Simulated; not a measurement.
# Y2Si2, a composed functional: a self-consistent calculation at fixed positions

Program: an electronic-structure code (development build), plane waves with its own PAW datasets. The cell is a known structure type with other elements put in, at an estimated volume. It was generated, and needn't be a real material.

## Input

Lengths are in Å, energies in eV and positions fractional. Keys for the starting density, mixing and convergence are left out.

```yaml
crystal:
  lattice:
    - [4.158844, 0.0, 0.0]
    - [2.079422, -5.478648, 0.0]
    - [0.0, 0.0, -4.141166]
  atoms:
    - { symbol: "Y", position: [0.6456, 0.7088, 0.75] }
    - { symbol: "Y", position: [0.3544, 0.2912, 0.25] }
    - { symbol: Si, position: [0.9224, 0.1552, 0.75] }
    - { symbol: Si, position: [0.0776, 0.8448, 0.25] }
kpoints:
  mp_grid: { grid: [5, 4, 4], shift: [0.0, 0.5, 0.5] }
magnetization:
  spin_polarized: false
scf:
  occupations: { method: fermi_dirac, width: 0.0263 }
  lower_state_search: "off"
hamiltonian:
  pseudopotentials: { kind: paw }
  xc:
    exchange: { pbe: { weight: 1.0, kappa: 1.096, mu: 0.1812 } }
    correlation: pbe
basis:
  ecutwfc: 420
```

## Result

- Free energy: -8919.4173 eV per cell, -2229.8543 eV per atom (its zero depends on the PAW datasets)
- Energy extrapolated to zero smearing: -8919.4126 eV per cell
- Valence electrons: 30
- k-points at the start of the run: 20
- Spin: not polarised

Electrons near each atom are the smooth valence density's integral over a sphere (radii in Å: Y 1.40, Si 1.40). The spheres may overlap, only waves up to 11 Å⁻¹ are summed, and the values aren't ionic charges.

| Atom | Electrons |
|---|---|
| Y 1 | 8.85 |
| Y 2 | 8.85 |
| Si 3 | 3.23 |
| Si 4 | 3.23 |

Long-wave Fourier components of the smooth valence density, as its integral over the cell times exp(-iG·r), in electrons:

| h k l | d, Å | Re | Im |
|---|---|---|---|
| 0 1 0 | 5.479 | -1.27 | 0.00 |
| 1 0 0 | 3.888 | -4.95 | 0.00 |
| 1 1 0 | 3.888 | -4.95 | 0.00 |
| 0 1 1 | 3.304 | -8.85 | 0.00 |
| 0 1 -1 | 3.304 | 8.85 | 0.00 |
| 1 0 1 | 2.835 | -8.50 | 0.00 |
| 1 0 -1 | 2.835 | 8.50 | 0.00 |
| 1 1 1 | 2.835 | 8.51 | 0.00 |
| 1 1 -1 | 2.835 | -8.51 | 0.00 |
| 1 2 0 | 2.744 | 8.67 | 0.00 |
| 1 -1 0 | 2.744 | 8.67 | 0.00 |
| 0 2 0 | 2.739 | -8.82 | 0.00 |
| 1 2 1 | 2.288 | 3.30 | 0.00 |
| 1 2 -1 | 2.288 | -3.30 | 0.00 |

This state isn't known to be the ground state.
